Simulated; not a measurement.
# HSnGaCa, a composed functional: a self-consistent calculation at fixed positions

Program: an electronic-structure code (development build), plane waves with its own PAW datasets. The cell is strained, with displaced atoms. It was generated, and needn't be a real material.

## Input

Lengths are in Å, energies in eV and positions fractional. Keys for the starting density, mixing and convergence are left out.

```yaml
crystal:
  lattice:
    - [2.286778, 3.775817, 0.045749]
    - [-2.229556, 3.74278, -0.103084]
    - [0.16861, -0.037501, 4.820804]
  atoms:
    - { symbol: H, position: [0.665117, 0.662112, 0.959043] }
    - { symbol: Sn, position: [0.331084, 0.326634, 0.451078] }
    - { symbol: Ga, position: [0.658071, 0.67504, 0.616818] }
    - { symbol: Ca, position: [0.995312, 0.996803, 0.004562] }
kpoints:
  mp_grid: { grid: [3, 3, 3], shift: [0, 0, 0] }
magnetization:
  spin_polarized: false
scf:
  occupations: { method: cold, width: 0.0221 }
hamiltonian:
  pseudopotentials: { kind: paw }
  xc: { preset: r2scan0, exx: 0.269 }
basis:
  ecutwfc: 500
```

## Result

The hybrid ran on the mesh above. Its free energy and density were then corrected to a 5×5×4 mesh, by adding the change that an r2SCAN run showed between the two meshes.

- Free energy: -11666.8088 eV per cell, -2916.7022 eV per atom (its zero depends on the PAW datasets)
- Valence electrons: 38
- k-points at the start of the run: 14
- Spin: not polarised

Electrons near each atom are the smooth valence density's integral over a sphere (radii in Å: H 0.66, Sn 1.40, Ga 1.40, Ca 1.40). The spheres may overlap, only waves up to 11 Å⁻¹ are summed, and the values aren't ionic charges.

| Atom | Electrons |
|---|---|
| H 1 | 0.68 |
| Sn 2 | 12.41 |
| Ga 3 | 12.22 |
| Ca 4 | 8.32 |

Long-wave Fourier components of the smooth valence density, as its integral over the cell times exp(-iG·r), in electrons:

| h k l | d, Å | Re | Im |
|---|---|---|---|
| 0 0 1 | 4.812 | -10.4 | 4.05 |
| 1 0 0 | 3.893 | -4.30 | 0.80 |
| 0 1 0 | 3.840 | -3.08 | 1.15 |
| 1 1 0 | 3.759 | -4.32 | -1.01 |
| 1 0 1 | 3.104 | 5.39 | -0.37 |
| 0 1 -1 | 3.103 | 20.2 | 3.55 |
| 1 1 -1 | 2.986 | 5.25 | 0.93 |
| 1 0 -1 | 2.955 | 19.8 | 4.14 |
| 1 1 1 | 2.939 | 20.0 | -2.79 |
| 0 1 1 | 2.909 | 3.86 | -0.39 |
| 0 0 2 | 2.406 | 11.2 | -4.16 |
| 1 -1 0 | 2.254 | 18.3 | 0.66 |
| 2 1 0 | 2.205 | 17.9 | 1.17 |
| 1 2 0 | 2.176 | 17.7 | 0.51 |

This state isn't known to be the ground state.
